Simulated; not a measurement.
# TeDy, r2SCAN: a self-consistent calculation at fixed positions

Program: an electronic-structure code (development build), plane waves with its own PAW datasets. The cell is a known structure type with other elements put in, at an estimated volume. It was generated, and needn't be a real material.

## Input

Lengths are in Å, energies in eV and positions fractional. Keys for the starting density, mixing and convergence are left out.

```yaml
crystal:
  lattice:
    - [0.0, 3.1136891, 3.1136891]
    - [3.1136891, 0.0, 3.1136891]
    - [3.1136891, 3.1136891, 0.0]
  atoms:
    - { symbol: Te, position: [0.5, 0.5, 0.5] }
    - { symbol: Dy, position: [0.0, 0.0, 0.0] }
kpoints:
  mp_grid: { grid: [5, 5, 5], shift: [0.0, 0.0, 0.0] }
magnetization:
  spin_polarized: false
scf:
  occupations: { method: tetrahedron }
hamiltonian:
  pseudopotentials: { kind: paw }
  xc: r2scan
basis:
  ecutwfc: 500
```

## Result

- Free energy: -17611.6935 eV per cell, -8805.8468 eV per atom (its zero depends on the PAW datasets)
- Valence electrons: 36
- k-points at the start of the run: 63 (the crystal's symmetry wasn't imposed)
- Spin: not polarised

Electrons near each atom are the smooth valence density's integral over a sphere (radii in Å: Te 1.40, Dy 1.40). The spheres may overlap, only waves up to 11 Å⁻¹ are summed, and the values aren't ionic charges.

| Atom | Electrons |
|---|---|
| Te 1 | 14.32 |
| Dy 2 | 17.85 |

Long-wave Fourier components of the smooth valence density, as its integral over the cell times exp(-iG·r), in electrons:

| h k l | d, Å | Re | Im |
|---|---|---|---|
| 0 0 1 | 3.595 | 3.28 | 0.00 |
| 0 1 0 | 3.595 | 3.28 | 0.00 |
| 1 0 0 | 3.595 | 3.28 | 0.00 |
| 1 1 1 | 3.595 | 3.29 | 0.00 |
| 0 1 1 | 3.114 | 22.7 | 0.00 |
| 1 0 1 | 3.114 | 22.7 | 0.00 |
| 1 1 0 | 3.114 | 22.7 | 0.00 |
| 0 1 -1 | 2.202 | 16.5 | 0.00 |
| 1 0 -1 | 2.202 | 16.5 | 0.00 |
| 1 1 2 | 2.202 | 16.5 | 0.00 |
| 1 2 1 | 2.202 | 16.5 | 0.00 |
| 1 -1 0 | 2.202 | 16.5 | 0.00 |
| 2 1 1 | 2.202 | 16.5 | 0.00 |
| 0 1 2 | 1.878 | 2.66 | 0.00 |

This state isn't known to be the ground state.
